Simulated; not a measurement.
# Na2, PBE: a self-consistent calculation at fixed positions

Program: an electronic-structure code (development build), plane waves with its own PAW datasets. The system is an isolated atom, molecule or cluster in a periodic box.

## Input

Lengths are in Å, energies in eV and positions fractional. Keys for the starting density, mixing and convergence are left out.

```yaml
crystal:
  lattice:
    - [5.981205, 0.0, 0.0]
    - [0.0, 9.852419, 0.0]
    - [0.0, 0.0, 10.938538]
  atoms:
    - { symbol: Na, position: [0.575945, 0.244931, 0.745287] }
    - { symbol: Na, position: [0.459852, 0.123554, 0.408778] }
kpoints:
  mp_grid: { grid: [1, 1, 1], shift: [0.0, 0.0, 0.0] }
magnetization:
  spin_polarized: false
scf:
  occupations: { method: fermi_dirac }
  lower_state_search: "off"
hamiltonian:
  pseudopotentials: { kind: paw }
  xc: pbe
basis:
  ecutwfc: 420
```

## Result

- Free energy: -2971.8367 eV per cell, -1485.9183 eV per atom (its zero depends on the PAW datasets)
- Energy extrapolated to zero smearing: -2971.8314 eV per cell
- Valence electrons: 18
- k-points at the start of the run: 1
- Spin: not polarised

Electrons near each atom are the smooth valence density's integral over a sphere (radii in Å: Na 1.40). The spheres may overlap, only waves up to 11 Å⁻¹ are summed, and the values aren't ionic charges.

| Atom | Electrons |
|---|---|
| Na 1 | 8.14 |
| Na 2 | 8.14 |

Long-wave Fourier components of the smooth valence density, as its integral over the cell times exp(-iG·r), in electrons:

| h k l | d, Å | Re | Im |
|---|---|---|---|
| 0 0 1 | 10.938 | -7.67 | 4.03 |
| 0 1 0 | 9.852 | 6.39 | -14.6 |
| 0 1 1 | 7.321 | 0.17 | 2.45 |
| 0 1 -1 | 7.321 | -10.1 | 8.06 |
| 1 0 0 | 5.981 | -14.7 | 1.66 |
| 0 0 2 | 5.469 | -4.43 | 6.44 |
| 1 0 1 | 5.248 | 1.99 | -1.35 |
| 1 0 -1 | 5.248 | 11.1 | 4.32 |
| 1 1 0 | 5.113 | -3.36 | 10.8 |
| 1 -1 0 | 5.113 | -7.71 | -13.3 |
| 0 2 0 | 4.926 | -7.60 | -8.25 |
| 0 1 2 | 4.782 | 6.29 | 10.2 |
| 0 1 -2 | 4.782 | -2.26 | 0.43 |
| 1 1 1 | 4.632 | 0.61 | 3.29 |

This state isn't known to be the ground state.
